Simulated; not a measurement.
# Ag2C, a composed functional: a self-consistent calculation at fixed positions

Program: an electronic-structure code (development build), plane waves with its own PAW datasets. The cell is a known structure type with other elements put in, at an estimated volume. It was generated, and needn't be a real material.

## Input

Lengths are in Å, energies in eV and positions fractional. Keys for the starting density, mixing and convergence are left out.

```yaml
crystal:
  lattice:
    - [0.0, 2.700735, 2.700735]
    - [2.700735, 0.0, 2.700735]
    - [2.700735, 2.700735, 0.0]
  atoms:
    - { symbol: Ag, position: [0.25, 0.25, 0.25] }
    - { symbol: Ag, position: [0.75, 0.75, 0.75] }
    - { symbol: C, position: [0.0, 0.0, 0.0] }
kpoints:
  mp_grid: { grid: [4, 4, 4], shift: [0, 0, 0] }
magnetization:
  spin_polarized: false
scf:
  occupations: { method: fermi_dirac }
hamiltonian:
  pseudopotentials: { kind: paw }
  xc: { preset: r2scan0, exx: 0.214 }
basis:
  ecutwfc: 500
```

## Result

The hybrid ran on the mesh above. Its free energy and density were then corrected to a 6×6×6 mesh, by adding the change that an r2SCAN run showed between the two meshes.

- Free energy: -15453.0974 eV per cell, -5151.0325 eV per atom (its zero depends on the PAW datasets)
- Valence electrons: 42
- k-points at the start of the run: 8
- Spin: not polarised

Electrons near each atom are the smooth valence density's integral over a sphere (radii in Å: Ag 1.40, C 1.06). The spheres may overlap, only waves up to 11 Å⁻¹ are summed, and the values aren't ionic charges.

| Atom | Electrons |
|---|---|
| Ag 1 | 18.39 |
| Ag 2 | 18.39 |
| C 3 | 3.51 |

Long-wave Fourier components of the smooth valence density, as its integral over the cell times exp(-iG·r), in electrons:

| h k l | d, Å | Re | Im |
|---|---|---|---|
| 0 0 1 | 3.119 | 2.39 | 0.00 |
| 0 1 0 | 3.119 | 2.39 | 0.00 |
| 1 0 0 | 3.119 | 2.39 | 0.00 |
| 1 1 1 | 3.119 | 2.39 | 0.00 |
| 0 1 1 | 2.701 | -21.3 | 0.00 |
| 1 0 1 | 2.701 | -21.3 | 0.00 |
| 1 1 0 | 2.701 | -21.3 | 0.00 |
| 0 1 -1 | 1.910 | 16.7 | 0.00 |
| 1 0 -1 | 1.910 | 16.7 | 0.00 |
| 1 1 2 | 1.910 | 16.7 | 0.00 |
| 1 2 1 | 1.910 | 16.7 | 0.00 |
| 1 -1 0 | 1.910 | 16.7 | 0.00 |
| 2 1 1 | 1.910 | 16.7 | 0.00 |
| 0 1 2 | 1.629 | 0.53 | 0.00 |

This state isn't known to be the ground state.
